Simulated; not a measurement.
# Bi, r2SCAN0: a self-consistent calculation at fixed positions

Program: an electronic-structure code (development build), plane waves with its own PAW datasets. The cell is a known structure type with other elements put in, then strained and with its atoms displaced. It was generated, and needn't be a real material.

## Input

Lengths are in Å, energies in eV and positions fractional. Keys for the starting density, mixing and convergence are left out.

```yaml
crystal:
  lattice:
    - [0.036337, 2.582595, 2.606837]
    - [2.636035, -0.006548, 2.649722]
    - [2.646327, 2.635772, -0.016841]
  atoms:
    - { symbol: Bi, position: [0.010626, 0.071749, 0.068178] }
kpoints:
  mp_grid: { grid: [4, 4, 4], shift: [0, 0, 0] }
magnetization:
  spin_polarized: false
scf:
  occupations: { method: fermi_dirac }
hamiltonian:
  pseudopotentials: { kind: paw }
  xc: r2scan0
basis:
  ecutwfc: 500
```

## Result

The hybrid ran on the mesh above. Its free energy and density were then corrected to a 6×6×6 mesh, by adding the change that an r2SCAN run showed between the two meshes.

- Free energy: -12408.0141 eV per cell, -12408.0141 eV per atom (its zero depends on the PAW datasets)
- Valence electrons: 15
- k-points at the start of the run: 36
- Spin: not polarised

Electrons near each atom are the smooth valence density's integral over a sphere (radii in Å: Bi 1.40). The spheres may overlap, only waves up to 11 Å⁻¹ are summed, and the values aren't ionic charges.

| Atom | Electrons |
|---|---|
| Bi 1 | 12.63 |

Long-wave Fourier components of the smooth valence density, as its integral over the cell times exp(-iG·r), in electrons:

| h k l | d, Å | Re | Im |
|---|---|---|---|
| 0 0 1 | 3.061 | 7.27 | -3.32 |
| 0 1 0 | 3.045 | 7.15 | -3.46 |
| 1 1 1 | 3.035 | 4.63 | -6.42 |
| 1 0 0 | 2.979 | 7.75 | -0.52 |
| 1 1 0 | 2.636 | 5.85 | -3.33 |
| 0 1 1 | 2.623 | 4.24 | -5.12 |
| 1 0 1 | 2.612 | 5.85 | -3.16 |
| 0 1 -1 | 1.877 | 3.92 | -0.09 |
| 1 2 1 | 1.869 | 0.67 | -3.82 |
| 1 1 2 | 1.867 | 0.76 | -3.80 |
| 1 0 -1 | 1.850 | 3.55 | 1.34 |
| 2 1 1 | 1.834 | 1.98 | -3.17 |
| 1 -1 0 | 1.834 | 3.47 | 1.40 |
| 1 2 0 | 1.599 | 1.52 | -2.20 |

This state isn't known to be the ground state.
